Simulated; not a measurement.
# Ni2Te2, PBE +U: a self-consistent calculation at fixed positions

Program: an electronic-structure code (development build), plane waves with its own PAW datasets. The cell is a known structure type with other elements put in, at an estimated volume. It was generated, and needn't be a real material.

## Input

Lengths are in Å, energies in eV and positions fractional. Keys for the starting density, mixing and convergence are left out.

```yaml
crystal:
  lattice:
    - [5.63738634, 2.81869317, 2.81869317]
    - [2.81869317, 5.63738634, 2.81869317]
    - [2.81869317, 2.81869317, 5.63738634]
  atoms:
    - { symbol: Ni, position: [0.0, 0.0, 0.0], spin: 2.0 }
    - { symbol: Ni, position: [0.5, 0.5, 0.5], spin: -2.0 }
    - { symbol: Te, position: [0.25, 0.25, 0.25] }
    - { symbol: Te, position: [0.75, 0.75, 0.75] }
kpoints:
  mp_grid: { grid: [5, 5, 5], shift: [0.0, 0.0, 0.0] }
magnetization:
  spin_polarized: true
scf:
  occupations: { method: fermi_dirac, width: 0.0743 }
hamiltonian:
  pseudopotentials: { kind: paw }
  xc: pbe
  hubbard:
    projectors: all-electron-ortho-atomic
    sites: [{ species: Ni, l: d, u_eff: 3.23 }]
basis:
  ecutwfc: 420
```

## Result

- Free energy: -25636.6423 eV per cell, -6409.1606 eV per atom (its zero depends on the PAW datasets)
- Energy extrapolated to zero smearing: -25636.6233 eV per cell
- Valence electrons: 68
- k-points at the start of the run: 63 (the crystal's symmetry wasn't imposed)
- Spin: collinear
- Total spin moment of the cell: about 0.0 μB

Electrons near each atom are the smooth valence density's integral over a sphere (radii in Å: Ni 1.38, Te 1.40). The spheres may overlap, only waves up to 11 Å⁻¹ are summed, and the values aren't ionic charges. The spin moments are the program's own, from other spheres that don't overlap.

| Atom | Electrons | Spin moment, μB |
|---|---|---|
| Ni 1 | 17.16 | 1.02 |
| Ni 2 | 17.16 | -1.02 |
| Te 3 | 14.08 | 0.00 |
| Te 4 | 14.08 | 0.00 |

Long-wave Fourier components of the smooth valence density, as the integral over the cell of the density times exp(-iG·r), in electrons:

| h k l | d, Å | Re | Im |
|---|---|---|---|
| 1 0 1 | 3.255 | 8.11 | 0.00 |
| 0 1 1 | 3.255 | 8.11 | 0.00 |
| 1 1 0 | 3.255 | 8.10 | 0.00 |
| 2 2 2 | 3.255 | 8.13 | 0.00 |
| 1 1 2 | 2.819 | 43.9 | 0.00 |
| 1 2 1 | 2.819 | 43.9 | 0.00 |
| 2 1 1 | 2.819 | 43.9 | 0.00 |
| 0 1 -1 | 1.993 | 32.9 | 0.00 |
| 1 -1 0 | 1.993 | 32.9 | 0.00 |
| 1 0 -1 | 1.993 | 32.9 | 0.00 |
| 2 3 3 | 1.993 | 32.9 | 0.00 |
| 3 2 3 | 1.993 | 32.9 | 0.00 |
| 3 3 2 | 1.993 | 32.9 | 0.00 |
| 0 0 2 | 1.700 | 8.73 | 0.00 |

This state isn't known to be the ground state.
